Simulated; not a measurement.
# Mg2Cd2Sc, PBE: a self-consistent calculation at fixed positions

Program: an electronic-structure code (development build), plane waves with its own PAW datasets. The cell is a known structure type with other elements put in, then strained and with its atoms displaced. It was generated, and needn't be a real material.

## Input

Lengths are in Å, energies in eV and positions fractional. Keys for the starting density, mixing and convergence are left out.

```yaml
crystal:
  lattice:
    - [4.208193, 0.008197, 0.001337]
    - [-2.096997, 3.613326, -0.002549]
    - [0.002187, -0.003552, 6.879773]
  atoms:
    - { symbol: Mg, position: [0.38286, 0.688292, 0.247521] }
    - { symbol: Mg, position: [0.668704, 0.257788, 0.792615] }
    - { symbol: Cd, position: [0.34153, 0.719523, 0.597491] }
    - { symbol: Cd, position: [0.550709, 0.293612, 0.397578] }
    - { symbol: Sc, position: [0.975778, 0.914191, 0.015773] }
kpoints:
  mp_grid: { grid: [5, 5, 3], shift: [0.5, 0.5, 0.5] }
magnetization:
  spin_polarized: false
scf:
  occupations: { method: fermi_dirac }
  lower_state_search: "off"
hamiltonian:
  pseudopotentials: { kind: paw }
  xc: pbe
basis:
  ecutwfc: 420
```

## Result

- Free energy: -22488.3576 eV per cell, -4497.6715 eV per atom (its zero depends on the PAW datasets)
- Energy extrapolated to zero smearing: -22488.2943 eV per cell
- Valence electrons: 71
- k-points at the start of the run: 38
- Spin: not polarised

Electrons near each atom are the smooth valence density's integral over a sphere (radii in Å: Mg 1.40, Cd 1.40, Sc 1.40). The spheres may overlap, only waves up to 11 Å⁻¹ are summed, and the values aren't ionic charges.

| Atom | Electrons |
|---|---|
| Mg 1 | 9.50 |
| Mg 2 | 9.24 |
| Cd 3 | 19.07 |
| Cd 4 | 19.09 |
| Sc 5 | 9.50 |

Long-wave Fourier components of the smooth valence density, as its integral over the cell times exp(-iG·r), in electrons:

| h k l | d, Å | Re | Im |
|---|---|---|---|
| 0 0 1 | 6.880 | -17.5 | -1.75 |
| 1 0 0 | 3.644 | -24.9 | -5.30 |
| 1 -1 0 | 3.631 | -14.0 | -4.18 |
| 0 1 0 | 3.617 | -3.95 | 3.48 |
| 0 0 2 | 3.440 | 1.99 | 2.51 |
| 1 0 1 | 3.220 | 20.9 | 13.7 |
| 1 0 -1 | 3.220 | 23.9 | 3.77 |
| 1 -1 1 | 3.213 | 9.43 | -9.71 |
| 1 -1 -1 | 3.210 | 16.8 | 9.40 |
| 0 1 -1 | 3.203 | 12.6 | -1.54 |
| 0 1 1 | 3.200 | 8.72 | 3.70 |
| 1 0 2 | 2.501 | -8.02 | -9.16 |
| 1 0 -2 | 2.501 | 22.9 | 5.15 |
| 1 -1 2 | 2.499 | 29.0 | -1.88 |

This state isn't known to be the ground state.
